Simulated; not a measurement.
# Tl2S4In2, r2SCAN: a self-consistent calculation at fixed positions

Program: an electronic-structure code (development build), plane waves with its own PAW datasets. The cell is a known structure type with other elements put in, at an estimated volume, with no exact symmetry. It was generated, and needn't be a real material.

## Input

Lengths are in Å, energies in eV and positions fractional. Keys for the starting density, mixing and convergence are left out.

```yaml
crystal:
  lattice:
    - [3.9025062, -0.00204513, 0.00080027]
    - [-1.9530244, 3.38125321, 0.00176322]
    - [0.00313236, 0.00977397, 15.26034228]
  atoms:
    - { symbol: Tl, position: [0.325197, 0.675479, 0.506007] }
    - { symbol: S, position: [0.942412, 0.963404, 0.334162] }
    - { symbol: S, position: [0.96327, 0.96226, 0.668288] }
    - { symbol: S, position: [0.300534, 0.653834, 0.167133] }
    - { symbol: S, position: [0.321188, 0.673369, 0.831563] }
    - { symbol: Tl, position: [0.031145, 0.996284, 0.004132] }
    - { symbol: In, position: [0.70748, 0.352206, 0.255525] }
    - { symbol: In, position: [0.681056, 0.374459, 0.739209] }
kpoints:
  mp_grid: { grid: [5, 5, 2], shift: [0.5, 0.0, 0.0] }
magnetization:
  spin_polarized: false
scf:
  occupations: { method: cold, width: 0.0524 }
  lower_state_search: "off"
hamiltonian:
  pseudopotentials: { kind: paw }
  xc: r2scan
basis:
  ecutwfc: 500
```

## Result

- Free energy: -37768.2185 eV per cell, -4721.0273 eV per atom (its zero depends on the PAW datasets)
- Energy extrapolated to zero smearing: -37768.2185 eV per cell
- Valence electrons: 76
- k-points at the start of the run: 26
- Spin: not polarised

Electrons near each atom are the smooth valence density's integral over a sphere (radii in Å: Tl 1.40, S 1.32, In 1.40). The spheres may overlap, only waves up to 11 Å⁻¹ are summed, and the values aren't ionic charges.

| Atom | Electrons |
|---|---|
| Tl 1 | 11.13 |
| S 2 | 5.42 |
| S 3 | 5.49 |
| S 4 | 5.37 |
| S 5 | 5.31 |
| Tl 6 | 11.12 |
| In 7 | 11.52 |
| In 8 | 11.54 |

Long-wave Fourier components of the smooth valence density, as the integral over the cell of the density times exp(-iG·r), in electrons:

| h k l | d, Å | Re | Im |
|---|---|---|---|
| 0 0 1 | 15.260 | -1.31 | 0.19 |
| 0 0 2 | 7.630 | -11.1 | -2.14 |
| 0 0 3 | 5.087 | 3.10 | 0.18 |
| 0 0 4 | 3.815 | 27.1 | -0.97 |
| 1 -1 0 | 3.381 | -2.36 | -4.07 |
| 0 1 0 | 3.380 | -3.51 | 1.71 |
| 1 0 0 | 3.378 | 2.23 | 2.91 |
| 1 -1 -1 | 3.301 | 6.01 | -6.63 |
| 0 1 1 | 3.301 | 5.72 | -4.98 |
| 1 -1 1 | 3.301 | 8.56 | -2.94 |
| 0 1 -1 | 3.299 | 8.15 | -3.24 |
| 1 0 1 | 3.299 | 8.00 | -1.03 |
| 1 0 -1 | 3.298 | 6.23 | 2.52 |
| 0 1 2 | 3.092 | 12.7 | 15.6 |

This state isn't known to be the ground state.
